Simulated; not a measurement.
# Br8Pa2, PBE: a self-consistent calculation at fixed positions

Program: an electronic-structure code (development build), plane waves with its own PAW datasets. The cell matches entry 1527192 of the Crystallography Open Database, at 1.028 times its volume per atom.

## Input

Lengths are in Å, energies in eV and positions fractional. Keys for the starting density, mixing and convergence are left out.

```yaml
crystal:
  lattice:
    - [-4.45285, 4.45285, 4.015336]
    - [4.45285, -4.45285, 4.015336]
    - [4.45285, 4.45285, -4.015336]
  atoms:
    - { symbol: Br, position: [0.361, 0.804, 0.557] }
    - { symbol: Br, position: [0.804, 0.747, 0.443] }
    - { symbol: Br, position: [0.747, 0.804, 0.943] }
    - { symbol: Br, position: [0.804, 0.361, 0.057] }
    - { symbol: Br, position: [0.639, 0.196, 0.443] }
    - { symbol: Br, position: [0.196, 0.639, 0.943] }
    - { symbol: Br, position: [0.253, 0.196, 0.057] }
    - { symbol: Br, position: [0.196, 0.253, 0.557] }
    - { symbol: Pa, position: [0.125, 0.875, 0.25] }
    - { symbol: Pa, position: [0.875, 0.125, 0.75] }
kpoints:
  mp_grid: { grid: [3, 3, 3], shift: [0.5, 0.5, 0.5] }
magnetization:
  spin_polarized: false
scf:
  occupations: { method: fermi_dirac }
  lower_state_search: "off"
hamiltonian:
  pseudopotentials: { kind: paw }
  xc: pbe
basis:
  ecutwfc: 420
```

## Result

- Free energy: -49575.3330 eV per cell, -4957.5333 eV per atom (its zero depends on the PAW datasets)
- Energy extrapolated to zero smearing: -49575.0311 eV per cell
- Valence electrons: 82
- k-points at the start of the run: 6
- Spin: not polarised

Electrons near each atom are the smooth valence density's integral over a sphere (radii in Å: Br 1.40, Pa 1.40). The spheres may overlap, only waves up to 11 Å⁻¹ are summed, and the values aren't ionic charges.

| Atom | Electrons |
|---|---|
| Br 1 | 6.12 |
| Br 2 | 6.12 |
| Br 3 | 6.12 |
| Br 4 | 6.12 |
| Br 5 | 6.12 |
| Br 6 | 6.12 |
| Br 7 | 6.12 |
| Br 8 | 6.12 |
| Pa 9 | 9.64 |
| Pa 10 | 9.64 |

Long-wave Fourier components of the smooth valence density, as its integral over the cell times exp(-iG·r), in electrons:

| h k l | d, Å | Re | Im |
|---|---|---|---|
| 0 1 0 | 5.964 | 13.6 | 0.00 |
| 0 1 -1 | 5.964 | -13.6 | 0.00 |
| 1 0 0 | 5.964 | 13.6 | 0.00 |
| 1 0 -1 | 5.964 | 13.6 | 0.00 |
| 1 -1 1 | 4.453 | -19.8 | 0.00 |
| 1 -1 -1 | 4.453 | 19.8 | 0.00 |
| 0 1 1 | 3.568 | -0.11 | 0.00 |
| 0 1 -2 | 3.568 | 0.11 | 0.00 |
| 1 0 1 | 3.568 | 0.11 | 0.00 |
| 1 0 -2 | 3.568 | 0.11 | 0.00 |
| 1 -2 0 | 3.568 | 0.11 | 0.00 |
| 1 -2 1 | 3.568 | 0.11 | 0.00 |
| 2 -1 0 | 3.568 | 0.11 | 0.00 |
| 2 -1 -1 | 3.568 | -0.11 | 0.00 |

This state isn't known to be the ground state.
